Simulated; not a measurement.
# ScNi, LDA: a self-consistent calculation at fixed positions

Program: an electronic-structure code (development build), plane waves with its own PAW datasets. The cell is a known structure type with other elements put in, then strained and with its atoms displaced. It was generated, and needn't be a real material.

## Input

Lengths are in Å, energies in eV and positions fractional. Keys for the starting density, mixing and convergence are left out.

```yaml
crystal:
  lattice:
    - [3.085564, -0.001878, -0.003433]
    - [-0.001878, 3.065801, 0.009468]
    - [-0.003433, 0.009468, 3.073171]
  atoms:
    - { symbol: Sc, position: [0.454494, 0.529896, 0.480154] }
    - { symbol: Ni, position: [0.062215, 0.014153, 0.987078] }
kpoints:
  mp_grid: { grid: [6, 6, 6], shift: [0.0, 0.5, 0.5] }
magnetization:
  spin_polarized: false
scf:
  occupations: { method: gaussian, width: 0.1148 }
  lower_state_search: "off"
hamiltonian:
  pseudopotentials: { kind: paw }
  xc: lda
basis:
  ecutwfc: 420
```

## Result

- Free energy: -7863.2032 eV per cell, -3931.6016 eV per atom (its zero depends on the PAW datasets)
- Energy extrapolated to zero smearing: -7863.1985 eV per cell
- Valence electrons: 29
- k-points at the start of the run: 108
- Spin: not polarised

Electrons near each atom are the smooth valence density's integral over a sphere (radii in Å: Sc 1.40, Ni 1.38). The spheres may overlap, only waves up to 11 Å⁻¹ are summed, and the values aren't ionic charges.

| Atom | Electrons |
|---|---|
| Sc 1 | 9.95 |
| Ni 2 | 17.85 |

Long-wave Fourier components of the smooth valence density, as the integral over the cell of the density times exp(-iG·r), in electrons:

| h k l | d, Å | Re | Im |
|---|---|---|---|
| 1 0 0 | 3.086 | 6.54 | -7.16 |
| 0 0 1 | 3.073 | 7.34 | 0.31 |
| 0 1 0 | 3.066 | 7.39 | -0.01 |
| 1 0 -1 | 2.180 | 14.5 | -4.37 |
| 0 1 1 | 2.177 | 15.7 | -0.37 |
| 1 -1 0 | 2.176 | 14.7 | -1.26 |
| 1 0 1 | 2.175 | 14.8 | -1.60 |
| 1 1 0 | 2.174 | 14.4 | -4.71 |
| 0 1 -1 | 2.164 | 15.2 | -3.26 |
| 1 -1 -1 | 1.781 | 5.45 | -4.66 |
| 1 1 1 | 1.777 | 5.27 | -4.37 |
| 1 1 -1 | 1.772 | 4.48 | -4.86 |
| 1 -1 1 | 1.771 | 6.26 | -3.95 |
| 2 0 0 | 1.543 | 7.85 | -4.34 |

This state isn't known to be the ground state. Spin polarisation was switched off, and a magnetic state may lie much lower.
